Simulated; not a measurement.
# Be2O2, r2SCAN: a self-consistent calculation at fixed positions

Program: an electronic-structure code (development build), plane waves with its own PAW datasets. The cell is a slab in vacuum. It was generated, and needn't be a real material.

## Input

Lengths are in Å, energies in eV and positions fractional. Keys for the starting density, mixing and convergence are left out.

```yaml
crystal:
  lattice:
    - [4.369212, 0.0, 0.0]
    - [-0.042801, 2.624939, 0.0]
    - [0.0, 0.0, 17.83679907]
  atoms:
    - { symbol: Be, position: [0.041818, 0.512961, 0.4765429] }
    - { symbol: Be, position: [0.51448, 0.029382, 0.52230987] }
    - { symbol: O, position: [0.395517, 0.484497, 0.4799329] }
    - { symbol: O, position: [0.890589, 0.084763, 0.5234571] }
kpoints:
  mp_grid: { grid: [4, 7, 1], shift: [0.5, 0.0, 0.0] }
magnetization:
  spin_polarized: false
scf:
  occupations: { method: gaussian, width: 0.0319 }
  lower_state_search: "off"
hamiltonian:
  pseudopotentials: { kind: paw }
  xc: r2scan
efield:
  axis: 3
  dipole_correction: true
  amplitude: 0.275
basis:
  ecutwfc: 500
```

## Result

- Free energy: -1327.0896 eV per cell, -331.7724 eV per atom (its zero depends on the PAW datasets)
- Energy extrapolated to zero smearing: -1327.0896 eV per cell
- Valence electrons: 16
- k-points at the start of the run: 14
- Spin: not polarised

Electrons near each atom are the smooth valence density's integral over a sphere (radii in Å: Be 1.31, O 0.95). The spheres may overlap, only waves up to 11 Å⁻¹ are summed, and the values aren't ionic charges.

| Atom | Electrons |
|---|---|
| Be 1 | 3.83 |
| Be 2 | 3.89 |
| O 3 | 5.91 |
| O 4 | 5.82 |

Long-wave Fourier components of the smooth valence density, as its integral over the cell times exp(-iG·r), in electrons:

| h k l | d, Å | Re | Im |
|---|---|---|---|
| 0 0 1 | 17.837 | -15.6 | 0.11 |
| 0 0 2 | 8.918 | 14.6 | -0.21 |
| 0 0 3 | 5.946 | -13.0 | 0.29 |
| 0 0 4 | 4.459 | 11.1 | -0.34 |
| 1 0 0 | 4.369 | -0.11 | 0.01 |
| 1 0 1 | 4.243 | -0.87 | 1.06 |
| 1 0 -1 | 4.243 | 1.11 | -1.06 |
| 1 0 2 | 3.923 | 1.73 | -2.07 |
| 1 0 -2 | 3.923 | -2.04 | 2.01 |
| 0 0 5 | 3.567 | -9.06 | 0.36 |
| 1 0 3 | 3.521 | -2.43 | 2.94 |
| 1 0 -3 | 3.521 | 2.83 | -2.80 |
| 1 0 4 | 3.121 | 2.91 | -3.62 |
| 1 0 -4 | 3.121 | -3.43 | 3.38 |

This state isn't known to be the ground state.
